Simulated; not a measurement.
# S5Tl4Sn2Se, PBE: a self-consistent calculation at fixed positions

Program: an electronic-structure code (development build), plane waves with its own PAW datasets. The cell is a crystal's, with a point defect. It was generated, and needn't be a real material.

## Input

Lengths are in Å, energies in eV and positions fractional. Keys for the starting density, mixing and convergence are left out.

```yaml
crystal:
  lattice:
    - [-0.111092, 3.720183, -0.063932]
    - [11.009024, -2.193845, 0.166646]
    - [0.408432, 0.107707, -7.371112]
  atoms:
    - { symbol: S, position: [0.078391, 0.163254, 0.988447] }
    - { symbol: S, position: [0.90466, 0.819711, 0.000581] }
    - { symbol: Tl, position: [0.514124, 0.999329, 0.735688] }
    - { symbol: Tl, position: [0.568549, 0.976924, 0.254725] }
    - { symbol: Tl, position: [0.309889, 0.696459, 0.787046] }
    - { symbol: Tl, position: [0.716658, 0.342774, 0.211959] }
    - { symbol: Sn, position: [0.123267, 0.300162, 0.722653] }
    - { symbol: Sn, position: [0.808527, 0.711457, 0.265947] }
    - { symbol: S, position: [0.052896, 0.16489, 0.463453] }
    - { symbol: Se, position: [0.88827, 0.807413, 0.523924] }
    - { symbol: S, position: [0.786821, 0.396119, 0.693629] }
    - { symbol: S, position: [0.310802, 0.577776, 0.317385] }
kpoints:
  mp_grid: { grid: [5, 2, 3], shift: [0.0, 0.0, 0.5] }
magnetization:
  spin_polarized: false
scf:
  occupations: { method: fermi_dirac }
  lower_state_search: "off"
hamiltonian:
  pseudopotentials: { kind: paw }
  xc: pbe
basis:
  ecutwfc: 420
```

## Result

- Free energy: -67801.3466 eV per cell, -5650.1122 eV per atom (its zero depends on the PAW datasets)
- Energy extrapolated to zero smearing: -67801.3396 eV per cell
- Valence electrons: 126
- k-points at the start of the run: 16
- Spin: not polarised

Electrons near each atom are the smooth valence density's integral over a sphere (radii in Å: S 1.32, Tl 1.40, Sn 1.40, Se 1.40). The spheres may overlap, only waves up to 11 Å⁻¹ are summed, and the values aren't ionic charges.

| Atom | Electrons |
|---|---|
| S 1 | 5.26 |
| S 2 | 5.45 |
| Tl 3 | 11.19 |
| Tl 4 | 11.21 |
| Tl 5 | 11.28 |
| Tl 6 | 11.16 |
| Sn 7 | 13.08 |
| Sn 8 | 12.92 |
| S 9 | 5.26 |
| Se 10 | 15.34 |
| S 11 | 6.16 |
| S 12 | 5.54 |

Long-wave Fourier components of the smooth valence density, as its integral over the cell times exp(-iG·r), in electrons:

| h k l | d, Å | Re | Im |
|---|---|---|---|
| 0 1 0 | 10.928 | 10.5 | 12.5 |
| 0 0 1 | 7.373 | -12.7 | 1.36 |
| 0 1 1 | 6.242 | 5.28 | -5.64 |
| 0 1 -1 | 5.989 | -9.76 | -10.2 |
| 0 2 0 | 5.464 | -25.5 | 12.6 |
| 0 2 1 | 4.487 | 1.70 | -10.1 |
| 0 2 -1 | 4.299 | 7.29 | -0.96 |
| 1 -1 0 | 3.699 | 0.66 | 5.49 |
| 0 0 2 | 3.686 | -32.2 | -3.61 |
| 0 3 0 | 3.643 | 24.5 | -10.4 |
| 1 0 0 | 3.624 | 7.53 | 13.9 |
| 0 1 2 | 3.541 | -0.55 | 6.03 |
| 0 1 -2 | 3.447 | 16.5 | 6.58 |
| 1 -2 0 | 3.395 | -12.1 | -7.49 |

This state isn't known to be the ground state.
